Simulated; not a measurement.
# Cs2Sb4, LDA: a self-consistent calculation at fixed positions

Program: an electronic-structure code (development build), plane waves with its own PAW datasets. The cell is a known structure type with other elements put in, at an estimated volume. It was generated, and needn't be a real material.

## Input

Lengths are in Å, energies in eV and positions fractional. Keys for the starting density, mixing and convergence are left out.

```yaml
crystal:
  lattice:
    - [6.698981, 0.0, 0.0]
    - [0.0, 7.651552, 0.0]
    - [0.0, 0.0, 3.710283]
  atoms:
    - { symbol: Cs, position: [0.0, 0.0, 0.0] }
    - { symbol: Cs, position: [0.5, 0.5, 0.5] }
    - { symbol: Sb, position: [0.17067, 0.36607, 0.0] }
    - { symbol: Sb, position: [0.82933, 0.63393, 0.0] }
    - { symbol: Sb, position: [0.67067, 0.13393, 0.5] }
    - { symbol: Sb, position: [0.32933, 0.86607, 0.5] }
kpoints:
  mp_grid: { grid: [3, 3, 5], shift: [0.5, 0.5, 0.0] }
magnetization:
  spin_polarized: false
scf:
  occupations: { method: fermi_dirac, width: 0.1229 }
  lower_state_search: "off"
hamiltonian:
  pseudopotentials: { kind: paw }
  xc: lda
basis:
  ecutwfc: 420
```

## Result

- Free energy: -36347.5767 eV per cell, -6057.9295 eV per atom (its zero depends on the PAW datasets)
- Energy extrapolated to zero smearing: -36347.4760 eV per cell
- Valence electrons: 78
- k-points at the start of the run: 12
- Spin: not polarised

Electrons near each atom are the smooth valence density's integral over a sphere (radii in Å: Cs 1.40, Sb 1.40). The spheres may overlap, only waves up to 11 Å⁻¹ are summed, and the values aren't ionic charges.

| Atom | Electrons |
|---|---|
| Cs 1 | 6.88 |
| Cs 2 | 6.88 |
| Sb 3 | 13.07 |
| Sb 4 | 13.07 |
| Sb 5 | 13.07 |
| Sb 6 | 13.07 |

Long-wave Fourier components of the smooth valence density, as its integral over the cell times exp(-iG·r), in electrons:

| h k l | d, Å | Re | Im |
|---|---|---|---|
| 1 1 0 | 5.040 | -3.78 | 0.00 |
| 1 -1 0 | 5.040 | -3.78 | 0.00 |
| 0 2 0 | 3.826 | 4.01 | 0.00 |
| 2 0 0 | 3.349 | -13.8 | 0.00 |
| 0 1 1 | 3.338 | -18.4 | 0.00 |
| 0 1 -1 | 3.338 | -18.4 | 0.00 |
| 1 2 0 | 3.322 | 33.5 | 0.00 |
| 1 -2 0 | 3.322 | -33.5 | 0.00 |
| 1 0 1 | 3.246 | 24.8 | 0.00 |
| 1 0 -1 | 3.246 | 24.8 | 0.00 |
| 2 1 0 | 3.068 | -22.6 | 0.00 |
| 2 -1 0 | 3.068 | 22.6 | 0.00 |
| 1 1 1 | 2.988 | -23.0 | 0.00 |
| 1 1 -1 | 2.988 | -23.0 | 0.00 |

This state isn't known to be the ground state.
